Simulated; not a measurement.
# Bi4Cu4O12, PBE +U: a self-consistent calculation at fixed positions

Program: an electronic-structure code (development build), plane waves with its own PAW datasets. The cell is a known structure type with other elements put in, at an estimated volume. It was generated, and needn't be a real material.

## Input

Lengths are in Å, energies in eV and positions fractional. Keys for the starting density, mixing and convergence are left out.

```yaml
crystal:
  lattice:
    - [2.80765302, 4.86300724, 0.0]
    - [8.42295707, -4.86300724, 0.0]
    - [-2.80765202, 1.62100608, 4.6535435]
  atoms:
    - { symbol: Bi, position: [0.0, 0.0, 0.0] }
    - { symbol: Bi, position: [0.5, 0.5, 0.0] }
    - { symbol: Bi, position: [0.0, 0.5, 0.5] }
    - { symbol: Bi, position: [0.5, 0.0, 0.5] }
    - { symbol: Cu, position: [0.0, 0.22109, 0.66327], spin: 1.0 }
    - { symbol: Cu, position: [0.5, 0.72109, 0.66327], spin: 1.0 }
    - { symbol: Cu, position: [0.0, 0.72109, 0.16327], spin: -1.0 }
    - { symbol: Cu, position: [0.5, 0.22109, 0.16327], spin: -1.0 }
    - { symbol: O, position: [0.231705, 0.166595, 0.85702] }
    - { symbol: O, position: [0.731705, 0.666595, 0.85702] }
    - { symbol: O, position: [0.20553, 0.72936, 0.85702] }
    - { symbol: O, position: [0.70553, 0.22936, 0.85702] }
    - { symbol: O, position: [0.062765, 0.461065, 0.85702] }
    - { symbol: O, position: [0.562765, 0.961065, 0.85702] }
    - { symbol: O, position: [0.268295, 0.166595, 0.35702] }
    - { symbol: O, position: [0.768295, 0.666595, 0.35702] }
    - { symbol: O, position: [0.29447, 0.72936, 0.35702] }
    - { symbol: O, position: [0.79447, 0.22936, 0.35702] }
    - { symbol: O, position: [0.437235, 0.461065, 0.35702] }
    - { symbol: O, position: [0.937235, 0.961065, 0.35702] }
kpoints:
  mp_grid: { grid: [3, 3, 4], shift: [0.5, 0.0, 0.0] }
magnetization:
  spin_polarized: true
scf:
  occupations: { method: gaussian, width: 0.2488 }
hamiltonian:
  pseudopotentials: { kind: paw }
  xc: pbe
  hubbard:
    projectors: all-electron-ortho-atomic
    sites: [{ species: Cu, l: d, u_eff: 4.07 }]
basis:
  ecutwfc: 420
```

## Result

- Free energy: -82876.8671 eV per cell, -4143.8434 eV per atom (its zero depends on the PAW datasets)
- Energy extrapolated to zero smearing: -82876.7720 eV per cell
- Valence electrons: 208
- k-points at the start of the run: 19
- Spin: collinear

Electrons near each atom are the smooth valence density's integral over a sphere (radii in Å: Bi 1.40, Cu 1.40, O 0.95). The spheres may overlap, only waves up to 11 Å⁻¹ are summed, and the values aren't ionic charges. The spin moments are the program's own, from other spheres that don't overlap.

| Atom | Electrons | Spin moment, μB |
|---|---|---|
| Bi 1 | 12.61 | 0.00 |
| Bi 2 | 12.61 | 0.00 |
| Bi 3 | 12.61 | 0.00 |
| Bi 4 | 12.61 | 0.00 |
| Cu 5 | 18.94 | 0.55 |
| Cu 6 | 18.94 | 0.55 |
| Cu 7 | 18.94 | -0.55 |
| Cu 8 | 18.94 | -0.55 |
| O 9 | 5.58 | 0.05 |
| O 10 | 5.58 | 0.05 |
| O 11 | 5.58 | 0.05 |
| O 12 | 5.58 | 0.05 |
| O 13 | 5.58 | 0.05 |
| O 14 | 5.58 | 0.05 |
| O 15 | 5.58 | -0.05 |
| O 16 | 5.58 | -0.05 |
| O 17 | 5.58 | -0.05 |
| O 18 | 5.58 | -0.05 |
| O 19 | 5.58 | -0.05 |
| O 20 | 5.58 | -0.05 |

Long-wave Fourier components of the smooth valence density, as its integral over the cell times exp(-iG·r), in electrons:

| h k l | d, Å | Re | Im |
|---|---|---|---|
| 1 -1 1 | 3.990 | -31.9 | -36.0 |
| 1 1 -1 | 3.990 | -31.9 | 36.0 |
| 0 2 0 | 3.990 | -31.9 | -36.0 |
| 1 1 1 | 2.836 | 62.8 | 25.2 |
| 1 -1 -1 | 2.836 | 62.8 | -25.2 |
| 0 2 -2 | 2.836 | 62.8 | -25.2 |
| 2 0 0 | 2.808 | 66.0 | 0.00 |
| 1 -3 1 | 2.808 | 66.0 | 0.00 |
| 1 3 -1 | 2.808 | 66.0 | 0.00 |
| 2 0 1 | 2.404 | 17.2 | -13.6 |
| 1 -3 2 | 2.404 | -17.2 | 13.6 |
| 2 0 -1 | 2.404 | -17.2 | -13.6 |
| 1 -3 0 | 2.404 | 17.2 | 13.6 |
| 1 3 0 | 2.404 | -17.2 | 13.6 |

This state isn't known to be the ground state.
